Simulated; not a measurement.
# Ni2Se2Tl, r2SCAN: a self-consistent calculation at fixed positions

Program: an electronic-structure code (development build), plane waves with its own PAW datasets. The cell is strained, with displaced atoms. It was generated, and needn't be a real material.

## Input

Lengths are in Å, energies in eV and positions fractional. Keys for the starting density, mixing and convergence are left out.

```yaml
crystal:
  lattice:
    - [-0.008657, 3.83396, 0.008781]
    - [3.824523, -0.008657, 0.025976]
    - [1.862882, 1.897421, -6.605335]
  atoms:
    - { symbol: Ni, position: [0.789836, 0.261234, 0.504177] }
    - { symbol: Ni, position: [0.280184, 0.776779, 0.476068] }
    - { symbol: Se, position: [0.408405, 0.333088, 0.250404] }
    - { symbol: Se, position: [0.651408, 0.564731, 0.711212] }
    - { symbol: Tl, position: [0.987855, 0.011148, 0.007752] }
kpoints:
  mp_grid: { grid: [5, 5, 3], shift: [0.0, 0.0, 0.5] }
magnetization:
  spin_polarized: false
scf:
  occupations: { method: gaussian, width: 0.0266 }
  lower_state_search: "off"
hamiltonian:
  pseudopotentials: { kind: paw }
  xc: r2scan
basis:
  ecutwfc: 500
```

## Result

- Free energy: -34105.9170 eV per cell, -6821.1834 eV per atom (its zero depends on the PAW datasets)
- Energy extrapolated to zero smearing: -34105.9159 eV per cell
- Valence electrons: 81
- k-points at the start of the run: 38
- Spin: not polarised

Electrons near each atom are the smooth valence density's integral over a sphere (radii in Å: Ni 1.38, Se 1.40, Tl 1.40). The spheres may overlap, only waves up to 11 Å⁻¹ are summed, and the values aren't ionic charges.

| Atom | Electrons |
|---|---|
| Ni 1 | 17.89 |
| Ni 2 | 17.68 |
| Se 3 | 15.17 |
| Se 4 | 15.34 |
| Tl 5 | 11.23 |

Long-wave Fourier components of the smooth valence density, as the integral over the cell of the density times exp(-iG·r), in electrons:

| h k l | d, Å | Re | Im |
|---|---|---|---|
| 0 0 1 | 6.622 | -25.9 | -3.05 |
| 0 1 0 | 3.688 | -7.55 | -6.50 |
| 1 0 0 | 3.687 | -8.14 | 3.72 |
| 1 0 1 | 3.678 | -9.68 | 1.76 |
| 0 1 1 | 3.661 | -3.09 | -6.91 |
| 0 0 2 | 3.311 | 13.6 | -2.64 |
| 0 1 -1 | 2.910 | 18.7 | 3.72 |
| 1 0 -1 | 2.901 | 23.8 | -4.62 |
| 1 0 2 | 2.888 | 30.5 | 0.31 |
| 0 1 2 | 2.871 | 18.8 | 8.88 |
| 1 -1 0 | 2.714 | -1.84 | -6.47 |
| 1 1 1 | 2.701 | 0.58 | 11.8 |
| 1 -1 1 | 2.517 | 28.5 | 0.28 |
| 1 1 0 | 2.513 | 30.5 | -8.05 |

This state isn't known to be the ground state. Spin polarisation was switched off, and a magnetic state may lie much lower.
